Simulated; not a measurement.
# PbCl5Hf, r2SCAN: a self-consistent calculation at fixed positions

Program: an electronic-structure code (development build), plane waves with its own PAW datasets. The cell is a crystal's, with a point defect. It was generated, and needn't be a real material.

## Input

Lengths are in Å, energies in eV and positions fractional. Keys for the starting density, mixing and convergence are left out.

```yaml
crystal:
  lattice:
    - [2.955942, 5.630862, 0.118739]
    - [-3.31051, 5.835571, 0.236085]
    - [0.011954, -3.63668, 5.913142]
  atoms:
    - { symbol: Pb, position: [0.553391, 0.479738, 0.513426] }
    - { symbol: Cl, position: [0.183386, 0.628168, 0.738729] }
    - { symbol: Cl, position: [0.859937, 0.275853, 0.778369] }
    - { symbol: Cl, position: [0.57818, 0.898396, 0.749298] }
    - { symbol: Cl, position: [0.754066, 0.385292, 0.24472] }
    - { symbol: Cl, position: [0.381127, 0.079763, 0.208495] }
    - { symbol: Hf, position: [0.985438, 0.992088, 0.980681] }
kpoints:
  mp_grid: { grid: [4, 4, 3], shift: [0.0, 0.0, 0.0] }
magnetization:
  spin_polarized: false
scf:
  occupations: { method: fermi_dirac, width: 0.0126 }
  lower_state_search: "off"
hamiltonian:
  pseudopotentials: { kind: paw }
  xc: r2scan
basis:
  ecutwfc: 500
```

## Result

- Free energy: -33079.5386 eV per cell, -4725.6484 eV per atom (its zero depends on the PAW datasets)
- Energy extrapolated to zero smearing: -33079.5368 eV per cell
- Valence electrons: 75
- k-points at the start of the run: 26
- Spin: not polarised

Electrons near each atom are the smooth valence density's integral over a sphere (radii in Å: Pb 1.40, Cl 1.28, Hf 1.40). The spheres may overlap, only waves up to 11 Å⁻¹ are summed, and the values aren't ionic charges.

| Atom | Electrons |
|---|---|
| Pb 1 | 12.16 |
| Cl 2 | 6.31 |
| Cl 3 | 6.45 |
| Cl 4 | 6.25 |
| Cl 5 | 6.34 |
| Cl 6 | 6.23 |
| Hf 7 | 23.85 |

Long-wave Fourier components of the smooth valence density, as its integral over the cell times exp(-iG·r), in electrons:

| h k l | d, Å | Re | Im |
|---|---|---|---|
| 0 0 1 | 6.020 | 13.6 | 9.65 |
| 0 1 0 | 5.474 | 11.8 | -4.85 |
| 1 1 -1 | 5.359 | 16.4 | -1.75 |
| 1 0 0 | 5.128 | 8.51 | 9.02 |
| 1 1 0 | 4.966 | 30.2 | -4.50 |
| 0 1 -1 | 4.658 | 40.2 | -0.66 |
| 1 0 -1 | 4.604 | 30.4 | -7.21 |
| 0 1 1 | 3.631 | 22.1 | 1.41 |
| 1 0 1 | 3.449 | 25.7 | 4.29 |
| 1 1 -2 | 3.444 | 26.9 | -1.12 |
| 1 2 -1 | 3.348 | 17.3 | 3.48 |
| 2 1 -1 | 3.168 | 19.4 | -6.63 |
| 1 1 1 | 3.140 | 5.25 | 7.03 |
| 1 -1 0 | 3.127 | 12.9 | -2.43 |

This state isn't known to be the ground state.
